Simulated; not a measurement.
# Li5LaBi2O4CaGe, r2SCAN: a self-consistent calculation at fixed positions

Program: an electronic-structure code (development build), plane waves with its own PAW datasets. The cell is a stack of two films. It was generated, and needn't be a real material.

## Input

Lengths are in Å, energies in eV and positions fractional. Keys for the starting density, mixing and convergence are left out.

```yaml
crystal:
  lattice:
    - [4.729838, -0.102769, 0.024125]
    - [-2.337887, 4.352611, 0.130511]
    - [0.06231, 0.416948, 12.518359]
  atoms:
    - { symbol: Li, position: [0.645968, 0.687183, 0.043501] }
    - { symbol: Li, position: [0.990981, 0.348035, 0.446782] }
    - { symbol: Li, position: [0.30393, 0.008807, 0.537664] }
    - { symbol: La, position: [0.344184, 0.040016, 0.24576] }
    - { symbol: Bi, position: [0.64876, 0.695503, 0.389711] }
    - { symbol: Bi, position: [0.983785, 0.323617, 0.102759] }
    - { symbol: O, position: [0.45592, 0.453984, 0.673449] }
    - { symbol: O, position: [0.043568, 0.853019, 0.783725] }
    - { symbol: O, position: [0.819412, 0.271812, 0.890322] }
    - { symbol: O, position: [0.497864, 0.617661, 0.920993] }
    - { symbol: Ca, position: [0.558994, 0.951421, 0.734413] }
    - { symbol: Ge, position: [0.859405, 0.636709, 0.900546] }
    - { symbol: Li, position: [0.196938, 0.300477, 0.815729] }
    - { symbol: Li, position: [0.905069, 0.601922, 0.64517] }
kpoints:
  mp_grid: { grid: [5, 4, 2], shift: [0.0, 0.5, 0.5] }
magnetization:
  spin_polarized: false
scf:
  occupations: { method: fermi_dirac }
  lower_state_search: "off"
hamiltonian:
  pseudopotentials: { kind: paw }
  xc: r2scan
basis:
  ecutwfc: 500
```

## Result

- Free energy: -40517.3602 eV per cell, -2894.0972 eV per atom (its zero depends on the PAW datasets)
- Energy extrapolated to zero smearing: -40517.3412 eV per cell
- Valence electrons: 104
- k-points at the start of the run: 20
- Spin: not polarised

Electrons near each atom are the smooth valence density's integral over a sphere (radii in Å: Li 1.40, La 1.40, Bi 1.40, O 0.95, Ca 1.40, Ge 1.40). The spheres may overlap, only waves up to 11 Å⁻¹ are summed, and the values aren't ionic charges.

| Atom | Electrons |
|---|---|
| Li 1 | 3.95 |
| Li 2 | 2.61 |
| Li 3 | 2.44 |
| La 4 | 8.18 |
| Bi 5 | 12.98 |
| Bi 6 | 12.95 |
| O 7 | 5.56 |
| O 8 | 5.81 |
| O 9 | 5.75 |
| O 10 | 5.83 |
| Ca 11 | 8.46 |
| Ge 12 | 14.95 |
| Li 13 | 3.47 |
| Li 14 | 3.04 |

Long-wave Fourier components of the smooth valence density, as its integral over the cell times exp(-iG·r), in electrons:

| h k l | d, Å | Re | Im |
|---|---|---|---|
| 0 0 1 | 12.497 | 15.8 | 10.9 |
| 0 0 2 | 6.249 | -6.93 | 16.8 |
| 0 1 0 | 4.294 | -12.0 | 9.96 |
| 1 -1 0 | 4.171 | 6.37 | -0.65 |
| 0 0 3 | 4.166 | -1.80 | -6.13 |
| 0 1 1 | 4.146 | -17.2 | -8.90 |
| 1 0 0 | 4.116 | 0.59 | 16.4 |
| 1 -1 -1 | 3.985 | -15.0 | 0.41 |
| 0 1 -1 | 3.980 | -1.09 | -2.62 |
| 1 0 1 | 3.958 | 11.3 | 6.22 |
| 1 -1 1 | 3.929 | -0.32 | 2.16 |
| 1 0 -1 | 3.862 | 20.4 | 7.35 |
| 0 1 2 | 3.654 | -36.7 | -4.84 |
| 1 -1 -2 | 3.507 | -5.09 | -5.01 |

This state isn't known to be the ground state.
